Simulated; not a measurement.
# Zr8O23Ba8, r2SCAN: a self-consistent calculation at fixed positions

Program: an electronic-structure code (development build), plane waves with its own PAW datasets. The cell is a crystal's, with a point defect. It was generated, and needn't be a real material.

## Input

Lengths are in Å, energies in eV and positions fractional. Keys for the starting density, mixing and convergence are left out.

```yaml
crystal:
  lattice:
    - [8.30661201, 0.0, 0.0]
    - [0.0, 8.30661201, 0.0]
    - [0.0, 0.0, 8.30661201]
  atoms:
    - { symbol: Zr, position: [0.0, 0.0, 0.0] }
    - { symbol: Zr, position: [0.0, 0.0, 0.5] }
    - { symbol: Zr, position: [0.0, 0.5, 0.0] }
    - { symbol: Zr, position: [0.0, 0.5, 0.5] }
    - { symbol: Zr, position: [0.5, 0.0, 0.0] }
    - { symbol: Zr, position: [0.5, 0.0, 0.5] }
    - { symbol: Zr, position: [0.5, 0.5, 0.995961103], spin: 0.5 }
    - { symbol: Zr, position: [0.5, 0.5, 0.504038897], spin: 0.5 }
    - { symbol: O, position: [0.25, 0.0, 0.0] }
    - { symbol: O, position: [0.25, 0.0, 0.5] }
    - { symbol: O, position: [0.25, 0.5, 0.0] }
    - { symbol: O, position: [0.25, 0.5, 0.5] }
    - { symbol: O, position: [0.75, 0.0, 0.0] }
    - { symbol: O, position: [0.75, 0.0, 0.5] }
    - { symbol: O, position: [0.75, 0.5, 0.0] }
    - { symbol: O, position: [0.75, 0.5, 0.5] }
    - { symbol: O, position: [0.0, 0.25, 0.0] }
    - { symbol: O, position: [0.0, 0.25, 0.5] }
    - { symbol: O, position: [0.0, 0.75, 0.0] }
    - { symbol: O, position: [0.0, 0.75, 0.5] }
    - { symbol: O, position: [0.5, 0.25, 0.0] }
    - { symbol: O, position: [0.5, 0.25, 0.5] }
    - { symbol: O, position: [0.5, 0.75, 0.0] }
    - { symbol: O, position: [0.5, 0.75, 0.5] }
    - { symbol: O, position: [0.0, 0.0, 0.25] }
    - { symbol: O, position: [0.0, 0.0, 0.75] }
    - { symbol: O, position: [0.0, 0.5, 0.25] }
    - { symbol: O, position: [0.0, 0.5, 0.75] }
    - { symbol: O, position: [0.5, 0.0, 0.25] }
    - { symbol: O, position: [0.5, 0.0, 0.75] }
    - { symbol: O, position: [0.5, 0.5, 0.25] }
    - { symbol: Ba, position: [0.25, 0.25, 0.25] }
    - { symbol: Ba, position: [0.25, 0.25, 0.75] }
    - { symbol: Ba, position: [0.25, 0.75, 0.25] }
    - { symbol: Ba, position: [0.25, 0.75, 0.75] }
    - { symbol: Ba, position: [0.75, 0.25, 0.25] }
    - { symbol: Ba, position: [0.75, 0.25, 0.75] }
    - { symbol: Ba, position: [0.75, 0.75, 0.25] }
    - { symbol: Ba, position: [0.75, 0.75, 0.75] }
kpoints:
  mp_grid: { grid: [2, 2, 2], shift: [0.0, 0.0, 0.0] }
magnetization:
  spin_polarized: true
scf:
  occupations: { method: gaussian, width: 0.0104 }
hamiltonian:
  pseudopotentials: { kind: paw }
  xc: r2scan
basis:
  ecutwfc: 500
total_charge: 1
```

## Result

- Free energy: -94442.5967 eV per cell, -2421.6050 eV per atom (its zero depends on the PAW datasets)
- Energy extrapolated to zero smearing: -94442.5967 eV per cell
- Valence electrons: 313
- k-points at the start of the run: 6
- Spin: collinear

Electrons near each atom are the smooth valence density's integral over a sphere (radii in Å: Zr 1.40, O 0.95, Ba 1.40). The spheres may overlap, only waves up to 11 Å⁻¹ are summed, and the values aren't ionic charges. The spin moments are the program's own, from other spheres that don't overlap.

| Atom | Electrons | Spin moment, μB |
|---|---|---|
| Zr 1 | 10.50 | 0.00 |
| Zr 2 | 10.50 | 0.00 |
| Zr 3 | 10.50 | 0.00 |
| Zr 4 | 10.50 | 0.00 |
| Zr 5 | 10.50 | 0.00 |
| Zr 6 | 10.50 | 0.00 |
| Zr 7 | 10.33 | 0.04 |
| Zr 8 | 10.33 | 0.04 |
| O 9 | 5.78 | 0.00 |
| O 10 | 5.78 | 0.00 |
| O 11 | 5.77 | 0.00 |
| O 12 | 5.77 | 0.00 |
| O 13 | 5.78 | 0.00 |
| O 14 | 5.78 | 0.00 |
| O 15 | 5.77 | 0.00 |
| O 16 | 5.77 | 0.00 |
| O 17 | 5.78 | 0.00 |
| O 18 | 5.78 | 0.00 |
| O 19 | 5.78 | 0.00 |
| O 20 | 5.78 | 0.00 |
| O 21 | 5.77 | 0.00 |
| O 22 | 5.77 | 0.00 |
| O 23 | 5.77 | 0.00 |
| O 24 | 5.77 | 0.00 |
| O 25 | 5.78 | 0.00 |
| O 26 | 5.78 | 0.01 |
| O 27 | 5.78 | 0.00 |
| O 28 | 5.78 | 0.00 |
| O 29 | 5.78 | 0.00 |
| O 30 | 5.78 | 0.00 |
| O 31 | 5.73 | 0.05 |
| Ba 32 | 7.36 | 0.00 |
| Ba 33 | 7.37 | 0.02 |
| Ba 34 | 7.36 | 0.00 |
| Ba 35 | 7.37 | 0.02 |
| Ba 36 | 7.36 | 0.00 |
| Ba 37 | 7.37 | 0.02 |
| Ba 38 | 7.36 | 0.00 |
| Ba 39 | 7.37 | 0.02 |

Long-wave Fourier components of the smooth valence density, as its integral over the cell times exp(-iG·r), in electrons:

| h k l | d, Å | Re | Im |
|---|---|---|---|
| 0 0 1 | 8.307 | 0.00 | -5.39 |
| 0 1 0 | 8.307 | 6.01 | 0.00 |
| 1 0 0 | 8.307 | 6.01 | 0.00 |
| 0 1 1 | 5.874 | 0.00 | 5.23 |
| 0 1 -1 | 5.874 | 0.00 | -5.23 |
| 1 0 1 | 5.874 | 0.00 | 5.23 |
| 1 0 -1 | 5.874 | 0.00 | -5.23 |
| 1 1 0 | 5.874 | -5.76 | 0.00 |
| 1 -1 0 | 5.874 | -5.76 | 0.00 |
| 1 1 1 | 4.796 | 0.00 | -5.10 |
| 1 1 -1 | 4.796 | 0.00 | 5.10 |
| 1 -1 1 | 4.796 | 0.00 | -5.10 |
| 1 -1 -1 | 4.796 | 0.00 | 5.10 |
| 0 0 2 | 4.153 | 66.9 | 0.00 |

This state isn't known to be the ground state.
